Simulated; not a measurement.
# V6Rh2, PBE with spin-orbit coupling: a self-consistent calculation at fixed positions

Program: an electronic-structure code (development build), plane waves with its own PAW datasets. The cell is a known structure type with other elements put in, at an estimated volume. It was generated, and needn't be a real material.

## Input

Lengths are in Å, energies in eV and positions fractional. Keys for the starting density, mixing and convergence are left out.

```yaml
crystal:
  lattice:
    - [4.822389, 0.0, 0.0]
    - [0.0, 4.822389, 0.0]
    - [0.0, 0.0, 4.822389]
  atoms:
    - { symbol: V, position: [0.25, 0.0, 0.5] }
    - { symbol: V, position: [0.5, 0.75, 0.0] }
    - { symbol: V, position: [0.75, 0.0, 0.5] }
    - { symbol: V, position: [0.5, 0.25, 0.0] }
    - { symbol: V, position: [0.0, 0.5, 0.75] }
    - { symbol: V, position: [0.0, 0.5, 0.25] }
    - { symbol: Rh, position: [0.0, 0.0, 0.0] }
    - { symbol: Rh, position: [0.5, 0.5, 0.5] }
kpoints:
  mp_grid: { grid: [4, 4, 4], shift: [0.5, 0.5, 0.5] }
magnetization:
  noncollinear: true
  spin_orbit: true
scf:
  occupations: { method: gaussian, width: 0.1926 }
hamiltonian:
  pseudopotentials: { kind: paw_fr }
  xc: pbe
basis:
  ecutwfc: 420
```

## Result

- Free energy: -30286.9851 eV per cell, -3785.8731 eV per atom (its zero depends on the PAW datasets)
- Energy extrapolated to zero smearing: -30286.9201 eV per cell
- Valence electrons: 112
- k-points at the start of the run: 4
- Spin: spinor wavefunctions, with every site's spin moment under 0.01 μB

Electrons near each atom are the smooth valence density's integral over a sphere (radii in Å: V 1.40, Rh 1.40). The spheres may overlap, only waves up to 11 Å⁻¹ are summed, and the values aren't ionic charges.

| Atom | Electrons |
|---|---|
| V 1 | 12.41 |
| V 2 | 12.41 |
| V 3 | 12.41 |
| V 4 | 12.41 |
| V 5 | 12.41 |
| V 6 | 12.41 |
| Rh 7 | 16.49 |
| Rh 8 | 16.49 |

Long-wave Fourier components of the smooth valence density, as its integral over the cell times exp(-iG·r), in electrons:

| h k l | d, Å | Re | Im |
|---|---|---|---|
| 0 1 1 | 3.410 | 5.33 | 0.00 |
| 0 1 -1 | 3.410 | 5.33 | 0.00 |
| 1 0 1 | 3.410 | 5.33 | 0.00 |
| 1 0 -1 | 3.410 | 5.33 | 0.00 |
| 1 1 0 | 3.410 | 5.33 | 0.00 |
| 1 -1 0 | 3.410 | 5.33 | 0.00 |
| 0 0 2 | 2.411 | 31.2 | 0.00 |
| 0 2 0 | 2.411 | 31.2 | 0.00 |
| 2 0 0 | 2.411 | 31.2 | 0.00 |
| 0 1 2 | 2.157 | 24.6 | 0.00 |
| 0 1 -2 | 2.157 | 24.6 | 0.00 |
| 0 2 1 | 2.157 | -24.6 | 0.00 |
| 0 2 -1 | 2.157 | -24.6 | 0.00 |
| 1 0 2 | 2.157 | -24.6 | 0.00 |

This state isn't known to be the ground state.
